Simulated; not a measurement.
# Cu2Re4O8, r2SCAN: a self-consistent calculation at fixed positions

Program: an electronic-structure code (development build), plane waves with its own PAW datasets. The cell is a known structure type with other elements put in, at an estimated volume. It was generated, and needn't be a real material.

## Input

Lengths are in Å, energies in eV and positions fractional. Keys for the starting density, mixing and convergence are left out.

```yaml
crystal:
  lattice:
    - [0.0, 4.09470272, 4.09470272]
    - [4.09470272, 0.0, 4.09470272]
    - [4.09470272, 4.09470272, 0.0]
  atoms:
    - { symbol: Cu, position: [0.0, 0.0, 0.0] }
    - { symbol: Cu, position: [0.25, 0.25, 0.25] }
    - { symbol: Re, position: [0.625, 0.625, 0.625] }
    - { symbol: Re, position: [0.125, 0.625, 0.625] }
    - { symbol: Re, position: [0.625, 0.625, 0.125] }
    - { symbol: Re, position: [0.625, 0.125, 0.625] }
    - { symbol: O, position: [0.375, 0.375, 0.375] }
    - { symbol: O, position: [0.375, 0.875, 0.875] }
    - { symbol: O, position: [0.375, 0.375, 0.875] }
    - { symbol: O, position: [0.875, 0.375, 0.875] }
    - { symbol: O, position: [0.875, 0.375, 0.375] }
    - { symbol: O, position: [0.875, 0.875, 0.875] }
    - { symbol: O, position: [0.375, 0.875, 0.375] }
    - { symbol: O, position: [0.875, 0.875, 0.375] }
kpoints:
  mp_grid: { grid: [4, 4, 4], shift: [0.0, 0.0, 0.0] }
magnetization:
  spin_polarized: false
scf:
  occupations: { method: fermi_dirac }
  lower_state_search: "off"
hamiltonian:
  pseudopotentials: { kind: paw }
  xc: r2scan
basis:
  ecutwfc: 500
```

## Result

- Free energy: -61323.6941 eV per cell, -4380.2639 eV per atom (its zero depends on the PAW datasets)
- Energy extrapolated to zero smearing: -61323.5769 eV per cell
- Valence electrons: 146
- k-points at the start of the run: 8
- Spin: not polarised

Electrons near each atom are the smooth valence density's integral over a sphere (radii in Å: Cu 1.40, Re 1.40, O 0.95). The spheres may overlap, only waves up to 11 Å⁻¹ are summed, and the values aren't ionic charges.

| Atom | Electrons |
|---|---|
| Cu 1 | 20.62 |
| Cu 2 | 20.62 |
| Re 3 | 14.27 |
| Re 4 | 14.27 |
| Re 5 | 14.27 |
| Re 6 | 14.27 |
| O 7 | 5.92 |
| O 8 | 5.92 |
| O 9 | 5.92 |
| O 10 | 5.92 |
| O 11 | 5.92 |
| O 12 | 5.92 |
| O 13 | 5.92 |
| O 14 | 5.92 |

Long-wave Fourier components of the smooth valence density, as its integral over the cell times exp(-iG·r), in electrons:

| h k l | d, Å | Re | Im |
|---|---|---|---|
| 0 0 1 | 4.728 | 0.70 | -0.70 |
| 0 1 0 | 4.728 | 0.70 | -0.70 |
| 1 0 0 | 4.728 | 0.70 | -0.70 |
| 1 1 1 | 4.728 | 0.70 | 0.70 |
| 0 1 -1 | 2.895 | 28.7 | 0.00 |
| 1 0 -1 | 2.895 | 28.7 | 0.00 |
| 1 1 2 | 2.895 | 28.7 | 0.00 |
| 1 2 1 | 2.895 | 28.7 | 0.00 |
| 1 -1 0 | 2.895 | 28.7 | 0.00 |
| 2 1 1 | 2.895 | 28.7 | 0.00 |
| 0 1 2 | 2.469 | 22.4 | 22.4 |
| 0 2 1 | 2.469 | 22.4 | 22.4 |
| 1 0 2 | 2.469 | 22.4 | 22.4 |
| 1 1 -1 | 2.469 | 22.4 | -22.4 |

This state isn't known to be the ground state.
